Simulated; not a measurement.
# Bi2O4ISm, PBE +U: a self-consistent calculation at fixed positions

Program: an electronic-structure code (development build), plane waves with its own PAW datasets. The cell is disordered. It was generated, and needn't be a real material.

## Input

Lengths are in Å, energies in eV and positions fractional. Keys for the starting density, mixing and convergence are left out.

```yaml
crystal:
  lattice:
    - [4.260389, -3.855888, 0.24804]
    - [5.504242, 1.853543, 0.277055]
    - [-1.643965, 0.302018, 5.370955]
  atoms:
    - { symbol: Bi, position: [0.971637, 0.576662, 0.038274] }
    - { symbol: Bi, position: [0.447572, 0.744615, 0.317657] }
    - { symbol: O, position: [0.374185, 0.132849, 0.646314] }
    - { symbol: O, position: [0.094169, 0.367568, 0.423017] }
    - { symbol: O, position: [0.298587, 0.104859, 0.069485] }
    - { symbol: O, position: [0.503775, 0.826969, 0.821176] }
    - { symbol: I, position: [0.809882, 0.200249, 0.143403] }
    - { symbol: Sm, position: [0.932711, 0.906873, 0.608346], spin: 5.0 }
kpoints:
  mp_grid: { grid: [4, 4, 4], shift: [0.0, 0.5, 0.5] }
magnetization:
  spin_polarized: true
scf:
  occupations: { method: gaussian, width: 0.0151 }
hamiltonian:
  pseudopotentials: { kind: paw }
  xc: pbe
  hubbard:
    projectors: all-electron-ortho-atomic
    sites: [{ species: Sm, l: f, u_eff: 5.97 }]
basis:
  ecutwfc: 420
```

## Result

- Free energy: -42809.5714 eV per cell, -5351.1964 eV per atom (its zero depends on the PAW datasets)
- Energy extrapolated to zero smearing: -42809.5712 eV per cell
- Valence electrons: 87
- k-points at the start of the run: 32
- Spin: collinear
- Total spin moment of the cell: about 5.2 μB

Electrons near each atom are the smooth valence density's integral over a sphere (radii in Å: Bi 1.40, O 0.95, I 1.40, Sm 1.40). The spheres may overlap, only waves up to 11 Å⁻¹ are summed, and the values aren't ionic charges. The spin moments are the program's own, from other spheres that don't overlap.

| Atom | Electrons | Spin moment, μB |
|---|---|---|
| Bi 1 | 12.71 | 0.00 |
| Bi 2 | 12.72 | -0.01 |
| O 3 | 5.32 | -0.02 |
| O 4 | 5.40 | -0.12 |
| O 5 | 5.39 | -0.39 |
| O 6 | 5.36 | -0.11 |
| I 7 | 15.18 | -0.04 |
| Sm 8 | 13.79 | 5.82 |

Eigenvalues of the Hubbard occupation matrices (spin up; spin down):

- Sm 8 4f: 0.00 0.97 0.98 0.99 0.99 0.99 1.00; 0.00 0.00 0.00 0.00 0.00 0.00 0.00

Long-wave Fourier components of the smooth valence density, as its integral over the cell times exp(-iG·r), in electrons:

| h k l | d, Å | Re | Im |
|---|---|---|---|
| 0 0 1 | 5.452 | 4.63 | -12.3 |
| 0 1 0 | 5.027 | 10.8 | 4.00 |
| 1 0 0 | 4.976 | 10.3 | 4.20 |
| 1 1 0 | 4.837 | -4.47 | -6.43 |
| 1 1 -1 | 4.163 | 7.35 | 4.74 |
| 0 1 -1 | 3.961 | -0.69 | -16.8 |
| 1 0 -1 | 3.928 | 0.28 | 6.76 |
| 0 1 1 | 3.478 | -13.1 | 2.85 |
| 1 0 1 | 3.466 | 5.56 | 6.33 |
| 1 1 1 | 3.243 | -14.2 | -12.2 |
| 1 -1 0 | 2.921 | -8.03 | 7.19 |
| 1 2 0 | 2.837 | 11.8 | 0.46 |
| 2 1 0 | 2.809 | -6.65 | 35.1 |
| 1 2 -1 | 2.776 | 9.44 | -16.3 |

This state isn't known to be the ground state. An open f shell has many self-consistent states, and a run often ends in a higher one.
